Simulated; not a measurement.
# Co2O6BaLu, a composed functional: a self-consistent calculation at fixed positions

Program: an electronic-structure code (development build), plane waves with its own PAW datasets. The cell is a known structure type with other elements put in, at an estimated volume. It was generated, and needn't be a real material.

## Input

Lengths are in Å, energies in eV and positions fractional. Keys for the starting density, mixing and convergence are left out.

```yaml
crystal:
  lattice:
    - [3.853818, 0.0, 0.0]
    - [0.0, 3.853818, 0.0]
    - [0.0, 0.0, 7.525406]
  atoms:
    - { symbol: Co, position: [0.5, 0.5, 0.25] }
    - { symbol: Co, position: [0.5, 0.5, 0.75] }
    - { symbol: O, position: [0.5, 0.0, 0.2217] }
    - { symbol: O, position: [0.0, 0.5, 0.2217] }
    - { symbol: O, position: [0.5, 0.0, 0.7783] }
    - { symbol: O, position: [0.0, 0.5, 0.7783] }
    - { symbol: Ba, position: [0.0, 0.0, 0.0] }
    - { symbol: Lu, position: [0.0, 0.0, 0.5] }
    - { symbol: O, position: [0.5, 0.5, 0.0] }
    - { symbol: O, position: [0.5, 0.5, 0.5] }
kpoints:
  mp_grid: { grid: [3, 3, 2], shift: [0, 0, 0] }
magnetization:
  spin_polarized: false
scf:
  occupations: { method: fermi_dirac }
hamiltonian:
  pseudopotentials: { kind: paw }
  xc: { exchange: pbe, correlation: pbe, exx: { coeff: 0.092 } }
basis:
  ecutwfc: 420
```

## Result

The hybrid ran on the mesh above. Its free energy and density were then corrected to a 5×5×3 mesh, by adding the change that a PBE run showed between the two meshes.

- Free energy: -34336.9644 eV per cell, -3433.6964 eV per atom (its zero depends on the PAW datasets)
- Valence electrons: 105
- k-points at the start of the run: 6
- Spin: not polarised

Electrons near each atom are the smooth valence density's integral over a sphere (radii in Å: Co 1.39, O 0.95, Ba 1.40, Lu 1.40). The spheres may overlap, only waves up to 11 Å⁻¹ are summed, and the values aren't ionic charges.

| Atom | Electrons |
|---|---|
| Co 1 | 17.72 |
| Co 2 | 17.72 |
| O 3 | 5.67 |
| O 4 | 5.67 |
| O 5 | 5.67 |
| O 6 | 5.67 |
| Ba 7 | 7.59 |
| Lu 8 | 22.43 |
| O 9 | 5.68 |
| O 10 | 5.70 |

Long-wave Fourier components of the smooth valence density, as its integral over the cell times exp(-iG·r), in electrons:

| h k l | d, Å | Re | Im |
|---|---|---|---|
| 0 0 1 | 7.525 | -10.5 | 0.00 |
| 0 1 0 | 3.854 | -13.2 | 0.00 |
| 1 0 0 | 3.854 | -13.2 | 0.00 |
| 0 0 2 | 3.763 | -12.1 | 0.00 |
| 0 1 1 | 3.430 | -13.8 | 0.00 |
| 0 1 -1 | 3.430 | -13.8 | 0.00 |
| 1 0 1 | 3.430 | -13.8 | 0.00 |
| 1 0 -1 | 3.430 | -13.8 | 0.00 |
| 1 1 0 | 2.725 | 34.1 | 0.00 |
| 1 -1 0 | 2.725 | 34.1 | 0.00 |
| 0 1 2 | 2.692 | 33.8 | 0.00 |
| 0 1 -2 | 2.692 | 33.8 | 0.00 |
| 1 0 2 | 2.692 | 33.8 | 0.00 |
| 1 0 -2 | 2.692 | 33.8 | 0.00 |

This state isn't known to be the ground state.
